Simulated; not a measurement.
# Rb2Sc2S4Cr2O4H2, PBEsol +U: a self-consistent calculation at fixed positions

Program: an electronic-structure code (development build), plane waves with its own PAW datasets. The cell is a stack of two films. It was generated, and needn't be a real material.

## Input

Lengths are in Å, energies in eV and positions fractional. Keys for the starting density, mixing and convergence are left out.

```yaml
crystal:
  lattice:
    - [3.403092, -0.035757, -0.023677]
    - [0.994744, -3.862941, -0.007065]
    - [-0.142446, 0.002271, 20.464891]
  atoms:
    - { symbol: Rb, position: [0.848848, 0.524914, 0.217543] }
    - { symbol: Rb, position: [0.552655, 0.204109, 0.569182] }
    - { symbol: Sc, position: [0.503031, 0.208458, 0.03312] }
    - { symbol: Sc, position: [0.186716, 0.849852, 0.390444] }
    - { symbol: S, position: [0.204672, 0.882706, 0.097122] }
    - { symbol: S, position: [0.831653, 0.489263, 0.456257] }
    - { symbol: S, position: [0.503529, 0.195613, 0.321894] }
    - { symbol: S, position: [0.200623, 0.857726, 0.685451] }
    - { symbol: Cr, position: [0.370385, 0.256132, 0.80271], spin: 3.0 }
    - { symbol: Cr, position: [0.845222, 0.73679, 0.909697], spin: 3.0 }
    - { symbol: O, position: [0.333346, 0.495607, 0.892252] }
    - { symbol: O, position: [0.887905, 0.504892, 0.778407] }
    - { symbol: O, position: [0.338253, 0.997486, 0.954652] }
    - { symbol: O, position: [0.864587, 0.946336, 0.831236] }
    - { symbol: H, position: [0.318225, 0.229881, 0.926115] }
    - { symbol: H, position: [0.815109, 0.78477, 0.803578] }
kpoints:
  mp_grid: { grid: [6, 5, 1], shift: [0.0, 0.0, 0.0] }
magnetization:
  spin_polarized: true
scf:
  occupations: { method: fermi_dirac, width: 0.0769 }
hamiltonian:
  pseudopotentials: { kind: paw }
  xc: pbesol
  hubbard:
    projectors: all-electron-ortho-atomic
    sites: [{ species: Cr, l: d, u: 5.0, j: 0.58 }]
basis:
  ecutwfc: 420
```

## Result

- Free energy: -23169.9568 eV per cell, -1448.1223 eV per atom (its zero depends on the PAW datasets)
- Energy extrapolated to zero smearing: -23169.9136 eV per cell
- Valence electrons: 118
- k-points at the start of the run: 16
- Spin: collinear
- Total spin moment of the cell: about 6.3 μB

Electrons near each atom are the smooth valence density's integral over a sphere (radii in Å: Rb 1.40, Sc 1.40, S 1.32, Cr 1.40, O 0.95, H 0.66). The spheres may overlap, only waves up to 11 Å⁻¹ are summed, and the values aren't ionic charges. The spin moments are the program's own, from other spheres that don't overlap.

| Atom | Electrons | Spin moment, μB |
|---|---|---|
| Rb 1 | 7.51 | 0.00 |
| Rb 2 | 7.51 | -0.01 |
| Sc 3 | 9.86 | 0.15 |
| Sc 4 | 9.52 | 0.00 |
| S 5 | 5.40 | 0.01 |
| S 6 | 5.36 | 0.00 |
| S 7 | 5.38 | 0.00 |
| S 8 | 4.95 | -0.59 |
| Cr 9 | 13.92 | 2.42 |
| Cr 10 | 14.33 | 2.49 |
| O 11 | 5.86 | -0.06 |
| O 12 | 5.75 | -0.22 |
| O 13 | 5.86 | 0.00 |
| O 14 | 6.07 | -0.04 |
| H 15 | 0.97 | 0.01 |
| H 16 | 1.47 | 0.00 |

Long-wave Fourier components of the smooth valence density, as its integral over the cell times exp(-iG·r), in electrons:

| h k l | d, Å | Re | Im |
|---|---|---|---|
| 0 0 1 | 20.463 | 22.0 | 19.5 |
| 0 0 2 | 10.232 | 1.03 | 32.0 |
| 0 0 3 | 6.821 | -9.08 | 0.05 |
| 0 0 4 | 5.116 | -7.41 | -7.20 |
| 0 0 5 | 4.093 | 11.3 | -0.72 |
| 0 1 0 | 3.852 | 3.82 | -2.21 |
| 0 1 -1 | 3.786 | -1.22 | 2.05 |
| 0 1 1 | 3.786 | 5.51 | 1.50 |
| 0 1 -2 | 3.605 | 18.4 | 3.85 |
| 0 1 2 | 3.605 | -0.34 | 0.98 |
| 0 0 6 | 3.411 | -12.1 | -2.34 |
| 0 1 -3 | 3.354 | 19.7 | 6.53 |
| 0 1 3 | 3.354 | 7.82 | -3.05 |
| 1 0 0 | 3.286 | -4.96 | -4.34 |

This state isn't known to be the ground state.
